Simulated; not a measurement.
# TaRe, r2SCAN: a self-consistent calculation at fixed positions

Program: an electronic-structure code (development build), plane waves with its own PAW datasets. The cell is a known structure type with other elements put in, at an estimated volume. It was generated, and needn't be a real material.

## Input

Lengths are in Å, energies in eV and positions fractional. Keys for the starting density, mixing and convergence are left out.

```yaml
crystal:
  lattice:
    - [1.58374305, 2.74312413, 0.0]
    - [-1.58374305, 2.74312413, 0.0]
    - [0.0, 0.0, 3.09613799]
  atoms:
    - { symbol: Ta, position: [0.0, 0.0, 0.0] }
    - { symbol: Re, position: [0.66667, 0.66666, 0.5] }
kpoints:
  mp_grid: { grid: [7, 7, 6], shift: [0.0, 0.0, 0.5] }
magnetization:
  spin_polarized: false
scf:
  occupations: { method: cold, width: 0.0272 }
  lower_state_search: "off"
hamiltonian:
  pseudopotentials: { kind: paw }
  xc: r2scan
basis:
  ecutwfc: 500
```

## Result

- Free energy: -20820.9695 eV per cell, -10410.4847 eV per atom (its zero depends on the PAW datasets)
- Energy extrapolated to zero smearing: -20820.9696 eV per cell
- Valence electrons: 28
- k-points at the start of the run: 24
- Spin: not polarised

Electrons near each atom are the smooth valence density's integral over a sphere (radii in Å: Ta 1.40, Re 1.40). The spheres may overlap, only waves up to 11 Å⁻¹ are summed, and the values aren't ionic charges.

| Atom | Electrons |
|---|---|
| Ta 1 | 12.62 |
| Re 2 | 14.90 |

Long-wave Fourier components of the smooth valence density, as its integral over the cell times exp(-iG·r), in electrons:

| h k l | d, Å | Re | Im |
|---|---|---|---|
| 0 0 1 | 3.096 | -1.75 | 0.00 |
| 1 1 0 | 2.743 | 2.25 | -6.57 |
| 0 1 0 | 2.743 | 2.25 | 6.57 |
| 1 0 0 | 2.743 | 2.25 | 6.57 |
| 1 1 1 | 2.053 | 6.05 | 4.14 |
| 1 1 -1 | 2.053 | 6.05 | 4.14 |
| 0 1 1 | 2.053 | 6.05 | -4.14 |
| 0 1 -1 | 2.053 | 6.05 | -4.14 |
| 1 0 1 | 2.053 | 6.05 | -4.14 |
| 1 0 -1 | 2.053 | 6.05 | -4.14 |
| 1 2 0 | 1.584 | 4.54 | 0.00 |
| 2 1 0 | 1.584 | 4.54 | 0.00 |
| 1 -1 0 | 1.584 | 4.54 | 0.00 |
| 0 0 2 | 1.548 | 4.05 | 0.00 |

This state isn't known to be the ground state.
